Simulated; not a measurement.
# Rh4O8Co2, PBE +U: a self-consistent calculation at fixed positions

Program: an electronic-structure code (development build), plane waves with its own PAW datasets. The cell is a known structure type with other elements put in, at an estimated volume. It was generated, and needn't be a real material.

## Input

Lengths are in Å, energies in eV and positions fractional. Keys for the starting density, mixing and convergence are left out.

```yaml
crystal:
  lattice:
    - [0.0, 4.23606214, 4.23606214]
    - [4.23606214, 0.0, 4.23606214]
    - [4.23606214, 4.23606214, 0.0]
  atoms:
    - { symbol: Rh, position: [0.625, 0.625, 0.625] }
    - { symbol: Rh, position: [0.125, 0.625, 0.625] }
    - { symbol: Rh, position: [0.625, 0.625, 0.125] }
    - { symbol: Rh, position: [0.625, 0.125, 0.625] }
    - { symbol: O, position: [0.38, 0.38, 0.38] }
    - { symbol: O, position: [0.39, 0.87, 0.87] }
    - { symbol: O, position: [0.38, 0.38, 0.86] }
    - { symbol: O, position: [0.87, 0.39, 0.87] }
    - { symbol: O, position: [0.86, 0.38, 0.38] }
    - { symbol: O, position: [0.87, 0.87, 0.87] }
    - { symbol: O, position: [0.38, 0.86, 0.38] }
    - { symbol: O, position: [0.87, 0.87, 0.39] }
    - { symbol: Co, position: [0.0, 0.0, 0.0] }
    - { symbol: Co, position: [0.25, 0.25, 0.25] }
kpoints:
  mp_grid: { grid: [4, 4, 4], shift: [0.0, 0.0, 0.0] }
magnetization:
  spin_polarized: true
scf:
  occupations: { method: methfessel_paxton, width: 0.2843 }
hamiltonian:
  pseudopotentials: { kind: paw }
  xc: pbe
  hubbard:
    projectors: all-electron-ortho-atomic
    sites: [{ species: Co, l: d, u: 3.98, j: 0.86 }]
basis:
  ecutwfc: 420
```

## Result

- Free energy: -40391.9834 eV per cell, -2885.1417 eV per atom (its zero depends on the PAW datasets)
- Energy extrapolated to zero smearing: -40391.9868 eV per cell
- Valence electrons: 150
- k-points at the start of the run: 36 (the crystal's symmetry wasn't imposed)
- Spin: collinear
- Total spin moment of the cell: about -6.0 μB

Electrons near each atom are the smooth valence density's integral over a sphere (radii in Å: Rh 1.40, O 0.95, Co 1.39). The spheres may overlap, only waves up to 11 Å⁻¹ are summed, and the values aren't ionic charges. The spin moments are the program's own, from other spheres that don't overlap.

| Atom | Electrons | Spin moment, μB |
|---|---|---|
| Rh 1 | 16.56 | -0.06 |
| Rh 2 | 16.56 | -0.06 |
| Rh 3 | 16.56 | -0.06 |
| Rh 4 | 16.56 | -0.06 |
| O 5 | 5.69 | -0.04 |
| O 6 | 5.69 | -0.04 |
| O 7 | 5.69 | -0.04 |
| O 8 | 5.69 | -0.04 |
| O 9 | 5.69 | -0.04 |
| O 10 | 5.69 | -0.04 |
| O 11 | 5.69 | -0.04 |
| O 12 | 5.69 | -0.04 |
| Co 13 | 17.07 | -2.34 |
| Co 14 | 17.07 | -2.34 |

Long-wave Fourier components of the smooth valence density, as its integral over the cell times exp(-iG·r), in electrons:

| h k l | d, Å | Re | Im |
|---|---|---|---|
| 0 0 1 | 4.891 | -6.40 | 6.40 |
| 0 1 0 | 4.891 | -6.40 | 6.40 |
| 1 0 0 | 4.891 | -6.40 | 6.40 |
| 1 1 1 | 4.891 | -6.40 | -6.40 |
| 0 1 -1 | 2.995 | 25.0 | 0.00 |
| 1 0 -1 | 2.995 | 25.0 | 0.00 |
| 1 1 2 | 2.995 | 25.0 | 0.00 |
| 1 2 1 | 2.995 | 25.0 | 0.00 |
| 1 -1 0 | 2.995 | 25.0 | 0.00 |
| 2 1 1 | 2.995 | 25.0 | 0.00 |
| 0 1 2 | 2.554 | 24.1 | 24.1 |
| 0 2 1 | 2.554 | 24.1 | 24.1 |
| 1 0 2 | 2.554 | 24.1 | 24.1 |
| 1 1 -1 | 2.554 | 24.1 | -24.1 |

This state isn't known to be the ground state.
